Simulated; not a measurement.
# O6Ba2B2Ca, r2SCAN: a self-consistent calculation at fixed positions

Program: an electronic-structure code (development build), plane waves with its own PAW datasets. The cell is strained, with displaced atoms. It was generated, and needn't be a real material.

## Input

Lengths are in Å, energies in eV and positions fractional. Keys for the starting density, mixing and convergence are left out.

```yaml
crystal:
  lattice:
    - [-0.045346, 5.580783, 0.024728]
    - [4.998922, -2.830612, -0.024335]
    - [-1.622511, 2.777119, -5.951421]
  atoms:
    - { symbol: O, position: [0.281813, 0.382503, 0.820702] }
    - { symbol: O, position: [0.726341, 0.6176, 0.178083] }
    - { symbol: Ba, position: [0.211851, 0.733644, 0.312187] }
    - { symbol: Ba, position: [0.785115, 0.260528, 0.681752] }
    - { symbol: O, position: [0.299284, 0.763041, 0.72647] }
    - { symbol: O, position: [0.259835, 0.241389, 0.276787] }
    - { symbol: O, position: [0.700437, 0.231454, 0.275002] }
    - { symbol: O, position: [0.737072, 0.761482, 0.724767] }
    - { symbol: B, position: [0.43457, 0.626495, 0.754869] }
    - { symbol: B, position: [0.562269, 0.369867, 0.243164] }
    - { symbol: Ca, position: [0.995386, 0.999944, 0.002292] }
kpoints:
  mp_grid: { grid: [4, 4, 3], shift: [0.0, 0.5, 0.0] }
magnetization:
  spin_polarized: false
scf:
  occupations: { method: fermi_dirac }
  lower_state_search: "off"
hamiltonian:
  pseudopotentials: { kind: paw }
  xc: r2scan
basis:
  ecutwfc: 500
```

## Result

- Free energy: -17493.2747 eV per cell, -1590.2977 eV per atom (its zero depends on the PAW datasets)
- Energy extrapolated to zero smearing: -17493.2747 eV per cell
- Valence electrons: 72
- k-points at the start of the run: 24
- Spin: not polarised

Electrons near each atom are the smooth valence density's integral over a sphere (radii in Å: O 0.95, Ba 1.40, B 1.15, Ca 1.40). The spheres may overlap, only waves up to 11 Å⁻¹ are summed, and the values aren't ionic charges.

| Atom | Electrons |
|---|---|
| O 1 | 5.85 |
| O 2 | 5.84 |
| Ba 3 | 7.33 |
| Ba 4 | 7.33 |
| O 5 | 5.82 |
| O 6 | 5.83 |
| O 7 | 5.80 |
| O 8 | 5.83 |
| B 9 | 4.94 |
| B 10 | 4.75 |
| Ca 11 | 8.50 |

Long-wave Fourier components of the smooth valence density, as the integral over the cell of the density times exp(-iG·r), in electrons:

| h k l | d, Å | Re | Im |
|---|---|---|---|
| 0 0 1 | 5.967 | 3.98 | -0.17 |
| 0 1 0 | 4.809 | -2.65 | -0.02 |
| 1 -1 1 | 4.710 | 0.99 | 0.15 |
| 1 0 0 | 4.669 | 0.70 | 0.25 |
| 0 1 -1 | 4.327 | 10.7 | 0.36 |
| 1 -1 0 | 4.324 | 5.99 | 0.47 |
| 1 0 1 | 4.250 | 6.37 | -0.47 |
| 0 1 1 | 3.348 | -4.83 | 0.19 |
| 1 0 -1 | 3.287 | 3.11 | 0.56 |
| 1 -1 2 | 3.283 | 2.82 | 0.01 |
| 0 0 2 | 2.984 | -24.5 | -0.25 |
| 1 -1 -1 | 2.910 | 22.0 | -0.15 |
| 0 1 -2 | 2.890 | 4.57 | -0.04 |
| 1 0 2 | 2.875 | 22.3 | 0.07 |

This state isn't known to be the ground state.
